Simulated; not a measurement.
# O6Ca2Pt2, PBE: a self-consistent calculation at fixed positions

Program: an electronic-structure code (development build), plane waves with its own PAW datasets. The cell is strained, with displaced atoms. It was generated, and needn't be a real material.

## Input

Lengths are in Å, energies in eV and positions fractional. Keys for the starting density, mixing and convergence are left out.

```yaml
crystal:
  lattice:
    - [3.094915, -0.053439, -0.061463]
    - [1.632256, -5.092633, -0.033082]
    - [0.144562, -0.003484, -7.422744]
  atoms:
    - { symbol: O, position: [0.980626, 0.179183, 0.758043] }
    - { symbol: O, position: [0.101926, 0.833031, 0.255132] }
    - { symbol: Ca, position: [0.263704, 0.485387, 0.766568] }
    - { symbol: Ca, position: [0.771766, 0.491753, 0.236496] }
    - { symbol: O, position: [0.656444, 0.74246, 0.969216] }
    - { symbol: O, position: [0.438537, 0.26119, 0.468924] }
    - { symbol: O, position: [0.375803, 0.224603, 0.04406] }
    - { symbol: O, position: [0.627307, 0.764731, 0.542195] }
    - { symbol: Pt, position: [0.987286, 0.003299, 0.001893] }
    - { symbol: Pt, position: [0.02655, 0.994384, 0.510678] }
kpoints:
  mp_grid: { grid: [6, 4, 3], shift: [0.5, 0.5, 0.5] }
magnetization:
  spin_polarized: false
scf:
  occupations: { method: fermi_dirac, width: 0.0104 }
  lower_state_search: "off"
hamiltonian:
  pseudopotentials: { kind: paw }
  xc: pbe
basis:
  ecutwfc: 420
```

## Result

- Free energy: -32083.9175 eV per cell, -3208.3918 eV per atom (its zero depends on the PAW datasets)
- Energy extrapolated to zero smearing: -32083.9175 eV per cell
- Valence electrons: 92
- k-points at the start of the run: 36
- Spin: not polarised

Electrons near each atom are the smooth valence density's integral over a sphere (radii in Å: O 0.95, Ca 1.40, Pt 1.40). The spheres may overlap, only waves up to 11 Å⁻¹ are summed, and the values aren't ionic charges.

| Atom | Electrons |
|---|---|
| O 1 | 5.72 |
| O 2 | 5.67 |
| Ca 3 | 8.74 |
| Ca 4 | 8.63 |
| O 5 | 5.71 |
| O 6 | 5.67 |
| O 7 | 5.80 |
| O 8 | 5.74 |
| Pt 9 | 17.62 |
| Pt 10 | 17.54 |

Long-wave Fourier components of the smooth valence density, as the integral over the cell of the density times exp(-iG·r), in electrons:

| h k l | d, Å | Re | Im |
|---|---|---|---|
| 0 0 1 | 7.418 | 1.72 | 0.80 |
| 0 1 0 | 5.064 | 19.6 | -1.03 |
| 0 1 -1 | 4.182 | -5.55 | -1.26 |
| 0 1 1 | 4.182 | 3.92 | -0.63 |
| 0 0 2 | 3.709 | 19.6 | -2.23 |
| 0 1 -2 | 2.992 | 28.2 | 3.49 |
| 0 1 2 | 2.992 | 28.6 | -1.16 |
| 1 1 0 | 2.986 | 14.9 | -1.30 |
| 1 0 0 | 2.929 | 16.1 | -0.94 |
| 1 1 1 | 2.807 | -4.75 | -0.68 |
| 1 0 1 | 2.760 | 6.66 | 2.20 |
| 1 1 -1 | 2.734 | 0.37 | 1.24 |
| 1 0 -1 | 2.691 | -3.02 | 1.05 |
| 0 2 0 | 2.532 | 7.40 | 1.65 |

This state isn't known to be the ground state.
